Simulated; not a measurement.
# LiCoO2, HSE06: a self-consistent calculation at fixed positions

Program: an electronic-structure code (development build), plane waves with its own PAW datasets. The cell is strained, with displaced atoms. It was generated, and needn't be a real material.

## Input

Lengths are in Å, energies in eV and positions fractional. Keys for the starting density, mixing and convergence are left out.

```yaml
crystal:
  lattice:
    - [1.327249, 2.430923, 0.049328]
    - [-1.406938, 2.476931, 0.01958]
    - [0.07605, -1.569767, 4.640966]
  atoms:
    - { symbol: Li, position: [0.533722, 0.521811, 0.535069] }
    - { symbol: Co, position: [0.983991, 0.940832, 0.96618] }
    - { symbol: O, position: [0.282694, 0.173191, 0.714862] }
    - { symbol: O, position: [0.806704, 0.632984, 0.210689] }
kpoints:
  mp_grid: { grid: [5, 5, 3], shift: [0, 0, 0] }
magnetization:
  spin_polarized: false
scf:
  occupations: { method: fermi_dirac }
hamiltonian:
  pseudopotentials: { kind: paw }
  xc: hse06
basis:
  ecutwfc: 420
```

## Result

The hybrid ran on the mesh above. Its free energy and density were then corrected to a 8×7×4 mesh, by adding the change that a PBE run showed between the two meshes.

- Free energy: -6464.0376 eV per cell, -1616.0094 eV per atom (its zero depends on the PAW datasets)
- Valence electrons: 32
- k-points at the start of the run: 38
- Spin: not polarised

Electrons near each atom are the smooth valence density's integral over a sphere (radii in Å: Li 1.40, Co 1.39, O 0.95). The spheres may overlap, only waves up to 11 Å⁻¹ are summed, and the values aren't ionic charges.

| Atom | Electrons |
|---|---|
| Li 1 | 4.85 |
| Co 2 | 17.49 |
| O 3 | 5.81 |
| O 4 | 5.70 |

Long-wave Fourier components of the smooth valence density, as its integral over the cell times exp(-iG·r), in electrons:

| h k l | d, Å | Re | Im |
|---|---|---|---|
| 0 0 1 | 4.662 | 12.1 | 3.63 |
| 1 1 -1 | 2.404 | 9.22 | 3.10 |
| 0 1 0 | 2.384 | 7.75 | 3.65 |
| 1 1 0 | 2.335 | 4.20 | 1.95 |
| 1 0 0 | 2.334 | 9.57 | 1.22 |
| 0 0 2 | 2.331 | 4.78 | 0.41 |
| 0 1 -1 | 2.292 | 5.48 | -0.81 |
| 1 0 -1 | 2.209 | 5.91 | 2.27 |
| 0 1 1 | 1.986 | 13.2 | 9.12 |
| 1 0 1 | 1.983 | 16.3 | 2.04 |
| 1 1 -2 | 1.981 | 16.8 | -0.24 |
| 1 1 1 | 1.871 | 5.53 | 6.32 |
| 0 1 -2 | 1.836 | 8.05 | -0.81 |
| 1 0 -2 | 1.772 | 6.42 | -2.67 |

This state isn't known to be the ground state.
